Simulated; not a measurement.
# Bi4Sb2S4, a composed functional: a self-consistent calculation at fixed positions

Program: an electronic-structure code (development build), plane waves with its own PAW datasets. The cell is a known structure type with other elements put in, at an estimated volume. It was generated, and needn't be a real material.

## Input

Lengths are in Å, energies in eV and positions fractional. Keys for the starting density, mixing and convergence are left out.

```yaml
crystal:
  lattice:
    - [0.0, 4.114429, 0.0]
    - [5.586021, -2.057215, 0.0]
    - [-0.049011, 2.057215, -11.740144]
  atoms:
    - { symbol: Bi, position: [0.9548, 0.7341, 0.8245] }
    - { symbol: Bi, position: [0.0452, 0.2659, 0.1755] }
    - { symbol: Bi, position: [0.8119, 0.2259, 0.6021] }
    - { symbol: Bi, position: [0.1881, 0.7741, 0.3979] }
    - { symbol: Sb, position: [0.3942, 0.7728, 0.9844] }
    - { symbol: Sb, position: [0.6058, 0.2272, 0.0156] }
    - { symbol: S, position: [0.2114, 0.1852, 0.7624] }
    - { symbol: S, position: [0.7886, 0.8148, 0.2376] }
    - { symbol: S, position: [0.5937, 0.779, 0.5916] }
    - { symbol: S, position: [0.4063, 0.221, 0.4084] }
kpoints:
  mp_grid: { grid: [5, 3, 2], shift: [0.5, 0.5, 0.0] }
magnetization:
  spin_polarized: false
scf:
  occupations: { method: cold, width: 0.123 }
  lower_state_search: "off"
hamiltonian:
  pseudopotentials: { kind: paw }
  xc: { exchange: { pbe: 0.48, rpbe: 0.52 }, correlation: lda }
basis:
  ecutwfc: 420
```

## Result

- Free energy: -66788.8457 eV per cell, -6678.8846 eV per atom (its zero depends on the PAW datasets)
- Energy extrapolated to zero smearing: -66788.8457 eV per cell
- Valence electrons: 114
- k-points at the start of the run: 16
- Spin: not polarised

Electrons near each atom are the smooth valence density's integral over a sphere (radii in Å: Bi 1.40, Sb 1.40, S 1.32). The spheres may overlap, only waves up to 11 Å⁻¹ are summed, and the values aren't ionic charges.

| Atom | Electrons |
|---|---|
| Bi 1 | 12.89 |
| Bi 2 | 12.89 |
| Bi 3 | 12.69 |
| Bi 4 | 12.69 |
| Sb 5 | 13.34 |
| Sb 6 | 13.34 |
| S 7 | 5.31 |
| S 8 | 5.31 |
| S 9 | 5.33 |
| S 10 | 5.33 |

Long-wave Fourier components of the smooth valence density, as its integral over the cell times exp(-iG·r), in electrons:

| h k l | d, Å | Re | Im |
|---|---|---|---|
| 0 0 1 | 11.740 | 9.99 | 0.00 |
| 0 0 2 | 5.870 | 11.7 | 0.00 |
| 0 1 0 | 5.586 | 10.3 | 0.00 |
| 0 1 -1 | 5.052 | 4.36 | 0.00 |
| 0 1 1 | 5.036 | -7.45 | 0.00 |
| 0 1 -2 | 4.055 | 34.3 | 0.00 |
| 0 1 2 | 4.038 | -28.8 | 0.00 |
| 0 0 3 | 3.913 | 7.17 | 0.00 |
| 1 0 0 | 3.811 | 5.15 | 0.00 |
| 1 -1 1 | 3.811 | 5.15 | 0.00 |
| 1 0 1 | 3.809 | -18.2 | 0.00 |
| 1 -1 0 | 3.809 | -18.2 | 0.00 |
| 1 0 -1 | 3.465 | 0.40 | 0.00 |
| 1 -1 2 | 3.465 | 0.39 | 0.00 |

This state isn't known to be the ground state.
